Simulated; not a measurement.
# Br2Mo6Hg6, PBE: a self-consistent calculation at fixed positions

Program: an electronic-structure code (development build), plane waves with its own PAW datasets. The cell is a known structure type with other elements put in, then strained and with its atoms displaced. It was generated, and needn't be a real material.

## Input

Lengths are in Å, energies in eV and positions fractional. Keys for the starting density, mixing and convergence are left out.

```yaml
crystal:
  lattice:
    - [6.601578, 0.001395, -0.003577]
    - [-0.508523, 6.581066, 0.005871]
    - [-0.513584, -0.545423, 6.576165]
  atoms:
    - { symbol: Br, position: [0.185379, 0.191491, 0.191111] }
    - { symbol: Br, position: [0.807971, 0.809011, 0.807315] }
    - { symbol: Mo, position: [0.218069, 0.401059, 0.55153] }
    - { symbol: Mo, position: [0.544888, 0.221329, 0.404977] }
    - { symbol: Mo, position: [0.405334, 0.544843, 0.215421] }
    - { symbol: Mo, position: [0.781772, 0.595555, 0.454216] }
    - { symbol: Mo, position: [0.453267, 0.775082, 0.588767] }
    - { symbol: Mo, position: [0.591753, 0.452029, 0.776863] }
    - { symbol: Hg, position: [0.370891, 0.132919, 0.72125] }
    - { symbol: Hg, position: [0.720856, 0.378762, 0.13063] }
    - { symbol: Hg, position: [0.137619, 0.723206, 0.377536] }
    - { symbol: Hg, position: [0.625164, 0.859685, 0.284463] }
    - { symbol: Hg, position: [0.28372, 0.624784, 0.865564] }
    - { symbol: Hg, position: [0.862629, 0.28316, 0.616493] }
kpoints:
  mp_grid: { grid: [3, 3, 3], shift: [0.0, 0.5, 0.5] }
magnetization:
  spin_polarized: false
scf:
  occupations: { method: fermi_dirac }
  lower_state_search: "off"
hamiltonian:
  pseudopotentials: { kind: paw }
  xc: pbe
basis:
  ecutwfc: 420
```

## Result

- Free energy: -118162.1559 eV per cell, -8440.1540 eV per atom (its zero depends on the PAW datasets)
- Energy extrapolated to zero smearing: -118161.9427 eV per cell
- Valence electrons: 218
- k-points at the start of the run: 14
- Spin: not polarised

Electrons near each atom are the smooth valence density's integral over a sphere (radii in Å: Br 1.40, Mo 1.40, Hg 1.40). The spheres may overlap, only waves up to 11 Å⁻¹ are summed, and the values aren't ionic charges.

| Atom | Electrons |
|---|---|
| Br 1 | 6.16 |
| Br 2 | 6.17 |
| Mo 3 | 13.21 |
| Mo 4 | 13.17 |
| Mo 5 | 13.20 |
| Mo 6 | 13.25 |
| Mo 7 | 13.26 |
| Mo 8 | 13.23 |
| Hg 9 | 19.08 |
| Hg 10 | 19.07 |
| Hg 11 | 19.09 |
| Hg 12 | 19.14 |
| Hg 13 | 19.12 |
| Hg 14 | 19.16 |

Long-wave Fourier components of the smooth valence density, as its integral over the cell times exp(-iG·r), in electrons:

| h k l | d, Å | Re | Im |
|---|---|---|---|
| 0 0 1 | 6.576 | -44.1 | 0.08 |
| 0 1 0 | 6.559 | -44.1 | 0.56 |
| 1 0 0 | 6.559 | -43.3 | -0.46 |
| 1 0 -1 | 4.853 | -23.4 | -0.21 |
| 0 1 -1 | 4.846 | -23.2 | -0.14 |
| 1 -1 0 | 4.844 | -20.6 | -0.35 |
| 0 1 1 | 4.465 | 14.6 | -0.50 |
| 1 0 1 | 4.459 | 15.0 | -0.96 |
| 1 1 0 | 4.456 | 15.2 | -2.09 |
| 1 -1 -1 | 3.904 | 12.0 | -0.39 |
| 1 1 -1 | 3.899 | 13.1 | 1.09 |
| 1 -1 1 | 3.896 | 12.8 | 0.07 |
| 1 1 1 | 3.510 | 27.9 | 0.43 |
| 0 0 2 | 3.288 | -25.0 | -0.15 |

This state isn't known to be the ground state.
